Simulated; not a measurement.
# P6Ag6Ca6, r2SCAN: a self-consistent calculation at fixed positions

Program: an electronic-structure code (development build), plane waves with its own PAW datasets. The cell is strained, with displaced atoms. It was generated, and needn't be a real material.

## Input

Lengths are in Å, energies in eV and positions fractional. Keys for the starting density, mixing and convergence are left out.

```yaml
crystal:
  lattice:
    - [6.983625, -0.004904, -0.002739]
    - [-3.49606, 6.054696, -0.001767]
    - [-0.003245, -0.004291, 8.265138]
  atoms:
    - { symbol: P, position: [0.26308, 0.600496, 0.998715] }
    - { symbol: P, position: [0.344252, 0.675716, 0.499055] }
    - { symbol: P, position: [0.676683, 0.389363, 0.005674] }
    - { symbol: P, position: [0.670239, 0.358955, 0.47869] }
    - { symbol: Ag, position: [0.24084, 0.995087, 0.98809] }
    - { symbol: Ag, position: [0.229545, 0.007828, 0.474651] }
    - { symbol: Ag, position: [0.762576, 0.784706, 0.013179] }
    - { symbol: Ag, position: [0.775057, 0.789515, 0.483301] }
    - { symbol: Ag, position: [0.045775, 0.246933, 0.043121] }
    - { symbol: Ag, position: [0.988239, 0.236989, 0.486455] }
    - { symbol: Ca, position: [0.598606, 0.979492, 0.23034] }
    - { symbol: Ca, position: [0.69226, 0.038646, 0.731155] }
    - { symbol: Ca, position: [0.38343, 0.325975, 0.238705] }
    - { symbol: Ca, position: [0.44103, 0.411155, 0.787618] }
    - { symbol: Ca, position: [0.949675, 0.577229, 0.24229] }
    - { symbol: Ca, position: [0.003555, 0.51891, 0.736924] }
    - { symbol: P, position: [0.990724, 0.021245, 0.265584] }
    - { symbol: P, position: [0.020675, 0.984442, 0.727196] }
kpoints:
  mp_grid: { grid: [3, 3, 2], shift: [0.0, 0.0, 0.5] }
magnetization:
  spin_polarized: false
scf:
  occupations: { method: cold, width: 0.1489 }
  lower_state_search: "off"
hamiltonian:
  pseudopotentials: { kind: paw }
  xc: r2scan
basis:
  ecutwfc: 500
```

## Result

- Free energy: -61117.1725 eV per cell, -3395.3985 eV per atom (its zero depends on the PAW datasets)
- Energy extrapolated to zero smearing: -61117.1725 eV per cell
- Valence electrons: 204
- k-points at the start of the run: 9
- Spin: not polarised

Electrons near each atom are the smooth valence density's integral over a sphere (radii in Å: P 1.39, Ag 1.40, Ca 1.40). The spheres may overlap, only waves up to 11 Å⁻¹ are summed, and the values aren't ionic charges.

| Atom | Electrons |
|---|---|
| P 1 | 4.78 |
| P 2 | 4.41 |
| P 3 | 4.72 |
| P 4 | 4.57 |
| Ag 5 | 18.11 |
| Ag 6 | 18.26 |
| Ag 7 | 18.19 |
| Ag 8 | 18.33 |
| Ag 9 | 18.54 |
| Ag 10 | 18.33 |
| Ca 11 | 8.55 |
| Ca 12 | 8.61 |
| Ca 13 | 8.78 |
| Ca 14 | 8.59 |
| Ca 15 | 8.64 |
| Ca 16 | 8.57 |
| P 17 | 5.18 |
| P 18 | 4.66 |

Long-wave Fourier components of the smooth valence density, as the integral over the cell of the density times exp(-iG·r), in electrons:

| h k l | d, Å | Re | Im |
|---|---|---|---|
| 0 0 1 | 8.265 | 1.05 | -12.2 |
| 1 -1 0 | 6.053 | 34.9 | 3.75 |
| 0 1 0 | 6.052 | 30.5 | -8.87 |
| 1 0 0 | 6.045 | 34.6 | 2.17 |
| 0 1 -1 | 4.886 | -3.81 | 5.86 |
| 1 -1 -1 | 4.884 | 6.02 | 3.41 |
| 1 -1 1 | 4.883 | 2.41 | -7.40 |
| 1 0 -1 | 4.882 | -4.53 | -4.08 |
| 0 1 1 | 4.881 | -6.93 | -5.34 |
| 1 0 1 | 4.877 | -6.10 | -10.5 |
| 0 0 2 | 4.133 | 52.3 | -0.17 |
| 1 -2 0 | 3.496 | -6.63 | -19.4 |
| 2 -1 0 | 3.492 | -29.5 | 28.4 |
| 1 1 0 | 3.491 | -28.2 | -23.1 |

This state isn't known to be the ground state.
